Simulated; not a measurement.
# Pr, r2SCAN: a self-consistent calculation at fixed positions

Program: an electronic-structure code (development build), plane waves with its own PAW datasets. The cell is a slab in vacuum. It was generated, and needn't be a real material.

## Input

Lengths are in Å, energies in eV and positions fractional. Keys for the starting density, mixing and convergence are left out.

```yaml
crystal:
  lattice:
    - [3.534113, 0.0, 0.0]
    - [1.772076, 3.037392, 0.0]
    - [0.0, 0.0, 17.0]
  atoms:
    - { symbol: Pr, position: [0.267821, 0.097689, 0.5] }
kpoints:
  mp_grid: { grid: [6, 6, 1], shift: [0.0, 0.0, 0.0] }
magnetization:
  spin_polarized: false
scf:
  occupations: { method: fermi_dirac }
  lower_state_search: standard
hamiltonian:
  pseudopotentials: { kind: paw }
  xc: r2scan
efield:
  axis: 3
  dipole_correction: true
basis:
  ecutwfc: 500
```

## Result

- Free energy: -6945.9385 eV per cell, -6945.9385 eV per atom (its zero depends on the PAW datasets)
- Energy extrapolated to zero smearing: -6945.8021 eV per cell
- Valence electrons: 13
- k-points at the start of the run: 20
- Spin: not polarised

Electrons near each atom are the smooth valence density's integral over a sphere (radii in Å: Pr 1.40). The spheres may overlap, only waves up to 11 Å⁻¹ are summed, and the values aren't ionic charges.

| Atom | Electrons |
|---|---|
| Pr 1 | 10.44 |

Long-wave Fourier components of the smooth valence density, as its integral over the cell times exp(-iG·r), in electrons:

| h k l | d, Å | Re | Im |
|---|---|---|---|
| 0 0 1 | 17.000 | -12.6 | 0.00 |
| 0 0 2 | 8.500 | 11.5 | 0.00 |
| 0 0 3 | 5.667 | -10.0 | 0.00 |
| 0 0 4 | 4.250 | 8.43 | 0.00 |
| 0 0 5 | 3.400 | -6.84 | 0.00 |
| 1 1 0 | 3.057 | -3.64 | -4.11 |
| 1 0 0 | 3.053 | -0.61 | -5.45 |
| 0 1 0 | 3.037 | 4.45 | -3.13 |
| 1 1 1 | 3.009 | 3.59 | 4.04 |
| 1 1 -1 | 3.009 | 3.59 | 4.04 |
| 1 0 1 | 3.005 | 0.60 | 5.36 |
| 1 0 -1 | 3.005 | 0.60 | 5.36 |
| 0 1 1 | 2.990 | -4.38 | 3.08 |
| 0 1 -1 | 2.990 | -4.38 | 3.08 |

This state isn't known to be the ground state.
